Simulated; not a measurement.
# Tm2Si2Ca, r2SCAN: a self-consistent calculation at fixed positions

Program: an electronic-structure code (development build), plane waves with its own PAW datasets. The cell is a known structure type with other elements put in, at an estimated volume. It was generated, and needn't be a real material.

## Input

Lengths are in Å, energies in eV and positions fractional. Keys for the starting density, mixing and convergence are left out.

```yaml
crystal:
  lattice:
    - [0.0, 0.0, 4.132037]
    - [4.384067, -2.975088, 2.066019]
    - [4.384067, 2.975088, -2.066019]
  atoms:
    - { symbol: Tm, position: [0.5, 0.71287, 0.71287] }
    - { symbol: Tm, position: [0.5, 0.28713, 0.28713] }
    - { symbol: Si, position: [0.7899, 0.7101, 0.2899] }
    - { symbol: Si, position: [0.2101, 0.2899, 0.7101] }
    - { symbol: Ca, position: [0.0, 0.0, 0.0] }
kpoints:
  mp_grid: { grid: [5, 4, 4], shift: [0.5, 0.0, 0.0] }
magnetization:
  spin_polarized: false
scf:
  occupations: { method: fermi_dirac }
hamiltonian:
  pseudopotentials: { kind: paw }
  xc: r2scan
basis:
  ecutwfc: 500
```

## Result

- Free energy: -28945.6926 eV per cell, -5789.1385 eV per atom (its zero depends on the PAW datasets)
- Energy extrapolated to zero smearing: -28945.3745 eV per cell
- Valence electrons: 64
- k-points at the start of the run: 42 (the crystal's symmetry wasn't imposed)
- Spin: not polarised

Electrons near each atom are the smooth valence density's integral over a sphere (radii in Å: Tm 1.40, Si 1.40, Ca 1.40). The spheres may overlap, only waves up to 11 Å⁻¹ are summed, and the values aren't ionic charges.

| Atom | Electrons |
|---|---|
| Tm 1 | 20.90 |
| Tm 2 | 20.90 |
| Si 3 | 3.50 |
| Si 4 | 3.50 |
| Ca 5 | 8.83 |

Long-wave Fourier components of the smooth valence density, as its integral over the cell times exp(-iG·r), in electrons:

| h k l | d, Å | Re | Im |
|---|---|---|---|
| 0 0 1 | 4.923 | -2.58 | 0.00 |
| 0 1 0 | 4.923 | -2.57 | 0.00 |
| 0 1 1 | 4.384 | -21.4 | 0.00 |
| 1 0 -1 | 3.738 | 11.1 | 0.00 |
| 1 1 0 | 3.738 | 11.1 | 0.00 |
| 1 1 -1 | 3.394 | -26.9 | 0.00 |
| 1 0 0 | 3.394 | -26.9 | 0.00 |
| 0 1 -1 | 2.975 | 34.7 | 0.00 |
| 1 0 -2 | 2.684 | 31.8 | 0.00 |
| 1 2 0 | 2.684 | 31.8 | 0.00 |
| 1 1 1 | 2.684 | 31.8 | 0.00 |
| 1 -1 -1 | 2.684 | 31.8 | 0.00 |
| 0 1 2 | 2.623 | 23.5 | 0.00 |
| 0 2 1 | 2.623 | 23.5 | 0.00 |

This state isn't known to be the ground state.
